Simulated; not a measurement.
# Pd3Sn, r2SCAN: a self-consistent calculation at fixed positions

Program: an electronic-structure code (development build), plane waves with its own PAW datasets. The cell is a known structure type with other elements put in, then strained and with its atoms displaced. It was generated, and needn't be a real material.

## Input

Lengths are in Å, energies in eV and positions fractional. Keys for the starting density, mixing and convergence are left out.

```yaml
crystal:
  lattice:
    - [4.131929, -0.044425, -0.008266]
    - [-0.044425, 4.13444, 0.010435]
    - [-0.008266, 0.010435, 4.315467]
  atoms:
    - { symbol: Pd, position: [0.05095, 0.526447, 0.44475] }
    - { symbol: Pd, position: [0.501366, 0.983923, 0.45252] }
    - { symbol: Pd, position: [0.488477, 0.568203, 0.041856] }
    - { symbol: Sn, position: [0.941979, 0.042367, 0.990911] }
kpoints:
  mp_grid: { grid: [4, 4, 4], shift: [0.0, 0.5, 0.0] }
magnetization:
  spin_polarized: false
scf:
  occupations: { method: cold, width: 0.01 }
  lower_state_search: "off"
hamiltonian:
  pseudopotentials: { kind: paw }
  xc: r2scan
basis:
  ecutwfc: 500
```

## Result

- Free energy: -26996.4848 eV per cell, -6749.1212 eV per atom (its zero depends on the PAW datasets)
- Energy extrapolated to zero smearing: -26996.4848 eV per cell
- Valence electrons: 68
- k-points at the start of the run: 32
- Spin: not polarised

Electrons near each atom are the smooth valence density's integral over a sphere (radii in Å: Pd 1.40, Sn 1.40). The spheres may overlap, only waves up to 11 Å⁻¹ are summed, and the values aren't ionic charges.

| Atom | Electrons |
|---|---|
| Pd 1 | 17.28 |
| Pd 2 | 17.33 |
| Pd 3 | 17.38 |
| Sn 4 | 12.17 |

Long-wave Fourier components of the smooth valence density, as the integral over the cell of the density times exp(-iG·r), in electrons:

| h k l | d, Å | Re | Im |
|---|---|---|---|
| 0 0 1 | 4.315 | -3.12 | -12.4 |
| 0 1 0 | 4.134 | -3.01 | 7.01 |
| 1 0 0 | 4.131 | -5.42 | -1.72 |
| 0 1 1 | 2.992 | -0.33 | 3.34 |
| 1 0 -1 | 2.990 | -1.35 | 2.31 |
| 1 0 1 | 2.978 | -4.52 | 8.49 |
| 0 1 -1 | 2.978 | -5.07 | -4.05 |
| 1 -1 0 | 2.954 | -6.27 | 13.3 |
| 1 1 0 | 2.891 | -2.89 | 1.06 |
| 1 -1 -1 | 2.445 | 29.8 | 1.78 |
| 1 -1 1 | 2.430 | 33.1 | 10.1 |
| 1 1 1 | 2.403 | 32.2 | -2.18 |
| 1 1 -1 | 2.401 | 31.4 | -9.57 |
| 0 0 2 | 2.158 | 26.0 | 6.47 |

This state isn't known to be the ground state.
